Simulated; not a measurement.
# Cu2Na2Te2, PBE: a self-consistent calculation at fixed positions

Program: an electronic-structure code (development build), plane waves with its own PAW datasets. The cell is disordered. It was generated, and needn't be a real material.

## Input

Lengths are in Å, energies in eV and positions fractional. Keys for the starting density, mixing and convergence are left out.

```yaml
crystal:
  lattice:
    - [5.023394, 0.145284, 0.180822]
    - [0.569995, 5.301232, 0.009315]
    - [-0.668748, 0.761581, 5.311905]
  atoms:
    - { symbol: Cu, position: [0.870768, 0.154131, 0.564825] }
    - { symbol: Cu, position: [0.305291, 0.87738, 0.40942] }
    - { symbol: Na, position: [0.763823, 0.64159, 0.779011] }
    - { symbol: Na, position: [0.389387, 0.396237, 0.234141] }
    - { symbol: Te, position: [0.882857, 0.116418, 0.069423] }
    - { symbol: Te, position: [0.388369, 0.16236, 0.777162] }
kpoints:
  mp_grid: { grid: [4, 4, 4], shift: [0.5, 0.5, 0.0] }
magnetization:
  spin_polarized: false
scf:
  occupations: { method: fermi_dirac }
  lower_state_search: "off"
hamiltonian:
  pseudopotentials: { kind: paw }
  xc: pbe
basis:
  ecutwfc: 420
```

## Result

- Free energy: -30182.2045 eV per cell, -5030.3674 eV per atom (its zero depends on the PAW datasets)
- Energy extrapolated to zero smearing: -30182.1653 eV per cell
- Valence electrons: 88
- k-points at the start of the run: 32
- Spin: not polarised

Electrons near each atom are the smooth valence density's integral over a sphere (radii in Å: Cu 1.40, Na 1.40, Te 1.40). The spheres may overlap, only waves up to 11 Å⁻¹ are summed, and the values aren't ionic charges.

| Atom | Electrons |
|---|---|
| Cu 1 | 18.43 |
| Cu 2 | 18.28 |
| Na 3 | 8.27 |
| Na 4 | 8.37 |
| Te 5 | 14.23 |
| Te 6 | 14.20 |

Long-wave Fourier components of the smooth valence density, as the integral over the cell of the density times exp(-iG·r), in electrons:

| h k l | d, Å | Re | Im |
|---|---|---|---|
| 0 0 1 | 5.334 | -14.1 | 4.81 |
| 0 1 0 | 5.229 | 27.6 | -20.8 |
| 1 0 0 | 4.956 | 0.31 | -0.58 |
| 0 1 1 | 4.031 | -2.95 | -4.44 |
| 1 1 0 | 3.897 | 18.6 | -10.5 |
| 1 0 -1 | 3.834 | 14.2 | 7.09 |
| 0 1 -1 | 3.495 | -17.8 | -5.55 |
| 1 0 1 | 3.457 | -13.9 | 9.78 |
| 1 -1 0 | 3.357 | -2.42 | 3.79 |
| 1 1 1 | 3.184 | -11.3 | -3.77 |
| 1 1 -1 | 3.111 | -13.1 | 31.5 |
| 1 -1 -1 | 3.073 | 7.62 | -6.60 |
| 0 0 2 | 2.667 | 0.60 | -0.16 |
| 1 -1 1 | 2.655 | 23.0 | 2.68 |

This state isn't known to be the ground state.
